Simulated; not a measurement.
# In6Mn6Sc, r2SCAN: a self-consistent calculation at fixed positions

Program: an electronic-structure code (development build), plane waves with its own PAW datasets. The cell is a known structure type with other elements put in, then strained and with its atoms displaced. It was generated, and needn't be a real material.

## Input

Lengths are in Å, energies in eV and positions fractional. Keys for the starting density, mixing and convergence are left out.

```yaml
crystal:
  lattice:
    - [5.602183, 0.004887, 2.8e-05]
    - [-2.796859, 4.854529, -0.001028]
    - [4.3e-05, -0.001832, 8.795315]
  atoms:
    - { symbol: In, position: [0.993577, 0.986599, 0.180788] }
    - { symbol: In, position: [0.013563, 0.017981, 0.850208] }
    - { symbol: Mn, position: [0.499621, 0.997073, 0.241559] }
    - { symbol: Mn, position: [0.499952, 0.514584, 0.235648] }
    - { symbol: Mn, position: [0.006627, 0.516138, 0.265088] }
    - { symbol: Mn, position: [0.020783, 0.499471, 0.743576] }
    - { symbol: Mn, position: [0.501661, 0.510572, 0.750617] }
    - { symbol: Mn, position: [0.460691, 0.974142, 0.747163] }
    - { symbol: Sc, position: [0.006743, 0.983991, 0.512401] }
    - { symbol: In, position: [0.333114, 0.662973, 0.99612] }
    - { symbol: In, position: [0.675388, 0.369099, 0.982706] }
    - { symbol: In, position: [0.35161, 0.666645, 0.503639] }
    - { symbol: In, position: [0.688908, 0.363848, 0.497161] }
kpoints:
  mp_grid: { grid: [4, 4, 2], shift: [0.0, 0.0, 0.0] }
magnetization:
  spin_polarized: false
scf:
  occupations: { method: fermi_dirac }
  lower_state_search: "off"
hamiltonian:
  pseudopotentials: { kind: paw }
  xc: r2scan
basis:
  ecutwfc: 500
```

## Result

- Free energy: -59227.3653 eV per cell, -4555.9512 eV per atom (its zero depends on the PAW datasets)
- Energy extrapolated to zero smearing: -59227.0447 eV per cell
- Valence electrons: 179
- k-points at the start of the run: 20
- Spin: not polarised

Electrons near each atom are the smooth valence density's integral over a sphere (radii in Å: In 1.40, Mn 1.40, Sc 1.40). The spheres may overlap, only waves up to 11 Å⁻¹ are summed, and the values aren't ionic charges.

| Atom | Electrons |
|---|---|
| In 1 | 11.58 |
| In 2 | 11.52 |
| Mn 3 | 14.31 |
| Mn 4 | 14.41 |
| Mn 5 | 14.38 |
| Mn 6 | 14.47 |
| Mn 7 | 14.50 |
| Mn 8 | 14.41 |
| Sc 9 | 9.32 |
| In 10 | 11.68 |
| In 11 | 11.62 |
| In 12 | 11.72 |
| In 13 | 11.67 |

Long-wave Fourier components of the smooth valence density, as its integral over the cell times exp(-iG·r), in electrons:

| h k l | d, Å | Re | Im |
|---|---|---|---|
| 0 0 1 | 8.795 | 1.93 | 1.39 |
| 0 1 0 | 4.857 | -21.1 | 8.61 |
| 1 0 0 | 4.857 | -16.2 | -4.57 |
| 1 -1 0 | 4.849 | -13.9 | 0.23 |
| 0 0 2 | 4.398 | -36.8 | 0.49 |
| 0 1 -1 | 4.253 | 0.76 | 0.51 |
| 1 0 -1 | 4.252 | -5.89 | -0.06 |
| 1 0 1 | 4.251 | 3.35 | -1.58 |
| 0 1 1 | 4.251 | 4.00 | -2.54 |
| 1 -1 1 | 4.247 | 3.75 | -0.19 |
| 1 -1 -1 | 4.246 | 5.36 | 1.14 |
| 0 1 -2 | 3.261 | -1.62 | -0.44 |
| 1 0 -2 | 3.260 | 6.02 | 1.05 |
| 1 0 2 | 3.260 | 3.89 | 9.49 |

This state isn't known to be the ground state.
